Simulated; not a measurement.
# In2Co3Cl2, PBE: a self-consistent calculation at fixed positions

Program: an electronic-structure code (development build), plane waves with its own PAW datasets. The cell is a known structure type with other elements put in, at an estimated volume. It was generated, and needn't be a real material.

## Input

Lengths are in Å, energies in eV and positions fractional. Keys for the starting density, mixing and convergence are left out.

```yaml
crystal:
  lattice:
    - [0.0, -3.139428, 4.5093]
    - [2.659181, -1.668749, -4.5093]
    - [3.017333, 1.668749, 4.5093]
  atoms:
    - { symbol: In, position: [0.0, 0.0, 0.0] }
    - { symbol: Co, position: [0.0, 0.5, 0.5] }
    - { symbol: Co, position: [0.5, 0.0, 0.5] }
    - { symbol: Co, position: [0.0, 0.0, 0.5] }
    - { symbol: Cl, position: [0.721, 0.279, 0.837] }
    - { symbol: Cl, position: [0.279, 0.721, 0.163] }
    - { symbol: In, position: [0.5, 0.5, 0.5] }
kpoints:
  mp_grid: { grid: [4, 4, 4], shift: [0.0, 0.0, 0.0] }
magnetization:
  spin_polarized: false
scf:
  occupations: { method: methfessel_paxton, width: 0.0989 }
  lower_state_search: "off"
hamiltonian:
  pseudopotentials: { kind: paw }
  xc: pbe
basis:
  ecutwfc: 420
```

## Result

- Free energy: -28733.1835 eV per cell, -4104.7405 eV per atom (its zero depends on the PAW datasets)
- Energy extrapolated to zero smearing: -28733.1816 eV per cell
- Valence electrons: 91
- k-points at the start of the run: 13
- Spin: not polarised

Electrons near each atom are the smooth valence density's integral over a sphere (radii in Å: In 1.40, Co 1.39, Cl 1.28). The spheres may overlap, only waves up to 11 Å⁻¹ are summed, and the values aren't ionic charges.

| Atom | Electrons |
|---|---|
| In 1 | 11.35 |
| Co 2 | 16.76 |
| Co 3 | 16.76 |
| Co 4 | 16.76 |
| Cl 5 | 6.35 |
| Cl 6 | 6.35 |
| In 7 | 11.48 |

Long-wave Fourier components of the smooth valence density, as its integral over the cell times exp(-iG·r), in electrons:

| h k l | d, Å | Re | Im |
|---|---|---|---|
| 0 0 1 | 4.707 | -39.4 | 0.00 |
| 1 0 0 | 4.509 | 12.9 | 0.00 |
| 1 -1 1 | 4.509 | 12.9 | 0.00 |
| 0 1 0 | 4.509 | 12.9 | 0.00 |
| 1 0 1 | 3.946 | -4.24 | 0.00 |
| 0 1 -1 | 3.946 | -4.24 | 0.00 |
| 1 -1 0 | 3.946 | -4.24 | 0.00 |
| 1 -1 2 | 2.835 | 6.69 | 0.00 |
| 0 1 1 | 2.835 | 6.69 | 0.00 |
| 1 0 -1 | 2.835 | 6.69 | 0.00 |
| 1 1 0 | 2.747 | 7.75 | 0.00 |
| 2 -1 1 | 2.747 | 7.75 | 0.00 |
| 1 -2 1 | 2.747 | 7.75 | 0.00 |
| 1 0 2 | 2.429 | 7.05 | 0.00 |

This state isn't known to be the ground state.
